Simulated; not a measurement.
# Ba4O8, PBE: a self-consistent calculation at fixed positions

Program: an electronic-structure code (development build), plane waves with its own PAW datasets. The cell is a known structure type with other elements put in, then strained and with its atoms displaced. It was generated, and needn't be a real material.

## Input

Lengths are in Å, energies in eV and positions fractional. Keys for the starting density, mixing and convergence are left out.

```yaml
crystal:
  lattice:
    - [6.550068, 0.005937, 0.013007]
    - [0.003568, 3.973795, -0.059919]
    - [0.015573, -0.119361, 7.949002]
  atoms:
    - { symbol: Ba, position: [0.261656, 0.267534, 0.094419] }
    - { symbol: Ba, position: [0.256251, 0.765486, 0.610911] }
    - { symbol: Ba, position: [0.754551, 0.240793, 0.40844] }
    - { symbol: Ba, position: [0.739915, 0.734931, 0.871103] }
    - { symbol: O, position: [0.160994, 0.22082, 0.42774] }
    - { symbol: O, position: [0.392873, 0.7643, 0.919964] }
    - { symbol: O, position: [0.603188, 0.239816, 0.065005] }
    - { symbol: O, position: [0.874465, 0.76849, 0.589517] }
    - { symbol: O, position: [0.043225, 0.191729, 0.846507] }
    - { symbol: O, position: [0.468691, 0.759237, 0.340325] }
    - { symbol: O, position: [0.535382, 0.216714, 0.662661] }
    - { symbol: O, position: [0.958847, 0.720431, 0.183335] }
kpoints:
  mp_grid: { grid: [3, 5, 3], shift: [0.5, 0.0, 0.5] }
magnetization:
  spin_polarized: false
scf:
  occupations: { method: fermi_dirac, width: 0.0278 }
  lower_state_search: "off"
hamiltonian:
  pseudopotentials: { kind: paw }
  xc: pbe
basis:
  ecutwfc: 420
```

## Result

- Free energy: -28329.8958 eV per cell, -2360.8246 eV per atom (its zero depends on the PAW datasets)
- Energy extrapolated to zero smearing: -28329.8626 eV per cell
- Valence electrons: 88
- k-points at the start of the run: 23
- Spin: not polarised

Electrons near each atom are the smooth valence density's integral over a sphere (radii in Å: Ba 1.40, O 0.95). The spheres may overlap, only waves up to 11 Å⁻¹ are summed, and the values aren't ionic charges.

| Atom | Electrons |
|---|---|
| Ba 1 | 7.49 |
| Ba 2 | 7.47 |
| Ba 3 | 7.43 |
| Ba 4 | 7.48 |
| O 5 | 5.39 |
| O 6 | 5.47 |
| O 7 | 5.42 |
| O 8 | 5.48 |
| O 9 | 5.39 |
| O 10 | 5.35 |
| O 11 | 5.41 |
| O 12 | 5.31 |

Long-wave Fourier components of the smooth valence density, as its integral over the cell times exp(-iG·r), in electrons:

| h k l | d, Å | Re | Im |
|---|---|---|---|
| 0 0 1 | 7.946 | -0.93 | 2.77 |
| 1 0 0 | 6.550 | -3.24 | -0.83 |
| 1 0 1 | 5.064 | -4.68 | -1.16 |
| 1 0 -1 | 5.044 | -2.24 | -0.39 |
| 0 0 2 | 3.973 | 6.61 | 1.06 |
| 0 1 0 | 3.972 | 4.31 | 0.40 |
| 0 1 -1 | 3.597 | 2.05 | -4.11 |
| 0 1 1 | 3.511 | -5.63 | 1.93 |
| 1 0 2 | 3.403 | -3.83 | -2.22 |
| 1 1 0 | 3.400 | -2.03 | -0.23 |
| 1 -1 0 | 3.394 | 1.81 | -1.85 |
| 1 0 -2 | 3.391 | -0.76 | -1.57 |
| 2 0 0 | 3.275 | 0.80 | 0.85 |
| 1 -1 1 | 3.153 | 2.62 | 1.84 |

This state isn't known to be the ground state.
